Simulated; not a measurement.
# H4Al4Sr2, a composed functional: a self-consistent calculation at fixed positions

Program: an electronic-structure code (development build), plane waves with its own PAW datasets. The cell is strained, with displaced atoms. It was generated, and needn't be a real material.

## Input

Lengths are in Å, energies in eV and positions fractional. Keys for the starting density, mixing and convergence are left out.

```yaml
crystal:
  lattice:
    - [6.863777, 3.916641, 0.019263]
    - [-2.275729, 3.895516, -0.041074]
    - [0.031476, -0.031311, 4.700863]
  atoms:
    - { symbol: H, position: [0.166362, 0.498195, 0.098399] }
    - { symbol: H, position: [0.665079, 0.00232, 0.091581] }
    - { symbol: H, position: [0.333576, 0.99932, 0.902713] }
    - { symbol: H, position: [0.82828, 0.496275, 0.908331] }
    - { symbol: Al, position: [0.171598, 0.493714, 0.464496] }
    - { symbol: Al, position: [0.664505, 0.996606, 0.468181] }
    - { symbol: Al, position: [0.330415, 0.999628, 0.537008] }
    - { symbol: Al, position: [0.837992, 0.497715, 0.543381] }
    - { symbol: Sr, position: [0.003891, 0.011365, 0.002908] }
    - { symbol: Sr, position: [0.503976, 0.493626, 0.995447] }
kpoints:
  mp_grid: { grid: [3, 4, 4], shift: [0.5, 0.5, 0.5] }
magnetization:
  spin_polarized: false
scf:
  occupations: { method: fermi_dirac }
  lower_state_search: "off"
hamiltonian:
  pseudopotentials: { kind: paw }
  xc: { exchange: rpw86, correlation: lda }
basis:
  ecutwfc: 420
```

## Result

- Free energy: -9566.2036 eV per cell, -956.6204 eV per atom (its zero depends on the PAW datasets)
- Energy extrapolated to zero smearing: -9566.2003 eV per cell
- Valence electrons: 36
- k-points at the start of the run: 24
- Spin: not polarised

Electrons near each atom are the smooth valence density's integral over a sphere (radii in Å: H 0.66, Al 1.40, Sr 1.40). The spheres may overlap, only waves up to 11 Å⁻¹ are summed, and the values aren't ionic charges.

| Atom | Electrons |
|---|---|
| H 1 | 0.72 |
| H 2 | 0.71 |
| H 3 | 0.72 |
| H 4 | 0.72 |
| Al 5 | 2.27 |
| Al 6 | 2.21 |
| Al 7 | 2.28 |
| Al 8 | 2.24 |
| Sr 9 | 8.01 |
| Sr 10 | 8.01 |

Long-wave Fourier components of the smooth valence density, as its integral over the cell times exp(-iG·r), in electrons:

| h k l | d, Å | Re | Im |
|---|---|---|---|
| 1 0 0 | 7.902 | -0.03 | -0.08 |
| 0 0 1 | 4.700 | 10.2 | 0.20 |
| 0 1 0 | 4.511 | -0.01 | -0.85 |
| 1 0 1 | 4.048 | -0.11 | -0.18 |
| 1 0 -1 | 4.031 | 0.06 | 0.41 |
| 2 0 0 | 3.951 | 7.79 | -0.61 |
| 1 -1 0 | 3.935 | 7.86 | -0.06 |
| 1 1 0 | 3.901 | 7.78 | -0.55 |
| 0 1 -1 | 3.284 | -0.01 | -0.38 |
| 0 1 1 | 3.225 | -0.02 | -0.76 |
| 1 -1 1 | 3.045 | 11.3 | -0.12 |
| 2 0 1 | 3.032 | 7.17 | -0.49 |
| 1 1 -1 | 3.022 | 7.17 | -0.45 |
| 2 0 -1 | 3.017 | 11.1 | -0.50 |

This state isn't known to be the ground state.
